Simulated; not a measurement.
# Zn2Cr4S7, r2SCAN: a self-consistent calculation at fixed positions

Program: an electronic-structure code (development build), plane waves with its own PAW datasets. The cell is a crystal's, with a point defect. It was generated, and needn't be a real material.

## Input

Lengths are in Å, energies in eV and positions fractional. Keys for the starting density, mixing and convergence are left out.

```yaml
crystal:
  lattice:
    - [-0.023065, 4.925359, 4.826156]
    - [4.895317, -0.055698, 4.858789]
    - [4.882818, 4.945493, -0.043199]
  atoms:
    - { symbol: Zn, position: [0.121538, 0.111885, 0.123343] }
    - { symbol: Zn, position: [0.853447, 0.884131, 0.884533] }
    - { symbol: Cr, position: [0.509045, 0.479118, 0.498622] }
    - { symbol: Cr, position: [0.988862, 0.517621, 0.514458] }
    - { symbol: Cr, position: [0.516857, 0.469469, 0.993049] }
    - { symbol: Cr, position: [0.500517, 0.03973, 0.483133] }
    - { symbol: S, position: [0.255454, 0.233074, 0.291503] }
    - { symbol: S, position: [0.264344, 0.770682, 0.713006] }
    - { symbol: S, position: [0.224034, 0.263346, 0.758589] }
    - { symbol: S, position: [0.746089, 0.267315, 0.742476] }
    - { symbol: S, position: [0.700826, 0.264318, 0.254029] }
    - { symbol: S, position: [0.720546, 0.761873, 0.781619] }
    - { symbol: S, position: [0.735449, 0.744088, 0.28619] }
kpoints:
  mp_grid: { grid: [3, 3, 3], shift: [0.0, 0.0, 0.5] }
magnetization:
  spin_polarized: false
scf:
  occupations: { method: fermi_dirac, width: 0.046 }
  lower_state_search: "off"
hamiltonian:
  pseudopotentials: { kind: paw }
  xc: r2scan
total_charge: 2
basis:
  ecutwfc: 500
```

## Result

- Free energy: -26541.6691 eV per cell, -2041.6669 eV per atom (its zero depends on the PAW datasets)
- Energy extrapolated to zero smearing: -26541.6235 eV per cell
- Valence electrons: 120
- k-points at the start of the run: 14
- Spin: not polarised

Electrons near each atom are the smooth valence density's integral over a sphere (radii in Å: Zn 1.40, Cr 1.40, S 1.32). The spheres may overlap, only waves up to 11 Å⁻¹ are summed, and the values aren't ionic charges.

| Atom | Electrons |
|---|---|
| Zn 1 | 11.29 |
| Zn 2 | 11.88 |
| Cr 3 | 13.22 |
| Cr 4 | 13.08 |
| Cr 5 | 13.32 |
| Cr 6 | 13.69 |
| S 7 | 5.40 |
| S 8 | 5.25 |
| S 9 | 5.47 |
| S 10 | 5.48 |
| S 11 | 5.69 |
| S 12 | 5.48 |
| S 13 | 5.38 |

Long-wave Fourier components of the smooth valence density, as its integral over the cell times exp(-iG·r), in electrons:

| h k l | d, Å | Re | Im |
|---|---|---|---|
| 0 1 0 | 5.707 | -8.48 | -10.1 |
| 0 0 1 | 5.688 | -11.4 | 4.84 |
| 1 0 0 | 5.657 | -13.0 | 8.56 |
| 1 1 1 | 5.621 | 11.9 | 1.10 |
| 1 0 1 | 4.963 | 4.00 | 4.45 |
| 0 1 1 | 4.901 | -2.18 | -1.53 |
| 1 1 0 | 4.864 | -4.04 | 3.26 |
| 0 1 -1 | 3.501 | 21.7 | 3.76 |
| 1 -1 0 | 3.500 | 21.0 | -8.58 |
| 1 1 2 | 3.474 | -14.9 | -0.26 |
| 1 0 -1 | 3.456 | 14.9 | 0.03 |
| 1 2 1 | 3.448 | -21.3 | -4.85 |
| 2 1 1 | 3.447 | -14.8 | -1.26 |
| 1 -1 1 | 3.002 | 26.7 | 1.39 |

This state isn't known to be the ground state.
